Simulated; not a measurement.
# Co4Rh4As4, PBE: a self-consistent calculation at fixed positions

Program: an electronic-structure code (development build), plane waves with its own PAW datasets. The cell matches entry 1008977 of the Crystallography Open Database, at 1.013 times its volume per atom.

## Input

Lengths are in Å, energies in eV and positions fractional. Keys for the starting density, mixing and convergence are left out.

```yaml
crystal:
  lattice:
    - [5.942982, 0.0, 0.0]
    - [0.0, 3.761813, 0.0]
    - [0.0, 0.0, 7.058671]
  atoms:
    - { symbol: Co, position: [0.86, 0.25, 0.06] }
    - { symbol: Co, position: [0.64, 0.75, 0.56] }
    - { symbol: Co, position: [0.36, 0.25, 0.44] }
    - { symbol: Co, position: [0.14, 0.75, 0.94] }
    - { symbol: Rh, position: [0.97, 0.25, 0.677] }
    - { symbol: Rh, position: [0.53, 0.75, 0.177] }
    - { symbol: Rh, position: [0.47, 0.25, 0.823] }
    - { symbol: Rh, position: [0.03, 0.75, 0.323] }
    - { symbol: As, position: [0.247, 0.25, 0.121] }
    - { symbol: As, position: [0.253, 0.75, 0.621] }
    - { symbol: As, position: [0.747, 0.25, 0.379] }
    - { symbol: As, position: [0.753, 0.75, 0.879] }
kpoints:
  mp_grid: { grid: [3, 5, 3], shift: [0.0, 0.0, 0.0] }
magnetization:
  spin_polarized: false
scf:
  occupations: { method: fermi_dirac }
  lower_state_search: "off"
hamiltonian:
  pseudopotentials: { kind: paw }
  xc: pbe
basis:
  ecutwfc: 420
```

## Result

- Free energy: -65544.2620 eV per cell, -5462.0218 eV per atom (its zero depends on the PAW datasets)
- Energy extrapolated to zero smearing: -65544.0779 eV per cell
- Valence electrons: 196
- k-points at the start of the run: 12
- Spin: not polarised

Electrons near each atom are the smooth valence density's integral over a sphere (radii in Å: Co 1.39, Rh 1.40, As 1.40). The spheres may overlap, only waves up to 11 Å⁻¹ are summed, and the values aren't ionic charges.

| Atom | Electrons |
|---|---|
| Co 1 | 17.11 |
| Co 2 | 17.11 |
| Co 3 | 17.11 |
| Co 4 | 17.11 |
| Rh 5 | 16.32 |
| Rh 6 | 16.32 |
| Rh 7 | 16.32 |
| Rh 8 | 16.32 |
| As 9 | 14.60 |
| As 10 | 14.60 |
| As 11 | 14.60 |
| As 12 | 14.60 |

Long-wave Fourier components of the smooth valence density, as its integral over the cell times exp(-iG·r), in electrons:

| h k l | d, Å | Re | Im |
|---|---|---|---|
| 1 0 1 | 4.546 | 11.8 | 0.00 |
| 1 0 -1 | 4.546 | 11.8 | 0.00 |
| 0 0 2 | 3.529 | 12.6 | 0.00 |
| 0 1 1 | 3.320 | -7.34 | 0.00 |
| 0 1 -1 | 3.320 | 7.34 | 0.00 |
| 1 0 2 | 3.035 | -7.00 | 0.00 |
| 1 0 -2 | 3.035 | 7.00 | 0.00 |
| 2 0 0 | 2.971 | -9.51 | 0.00 |
| 1 1 1 | 2.898 | 3.72 | 0.00 |
| 1 1 -1 | 2.898 | 3.72 | 0.00 |
| 1 -1 1 | 2.898 | -3.72 | 0.00 |
| 1 -1 -1 | 2.898 | -3.72 | 0.00 |
| 2 0 1 | 2.739 | 3.37 | 0.00 |
| 2 0 -1 | 2.739 | -3.37 | 0.00 |

This state isn't known to be the ground state.
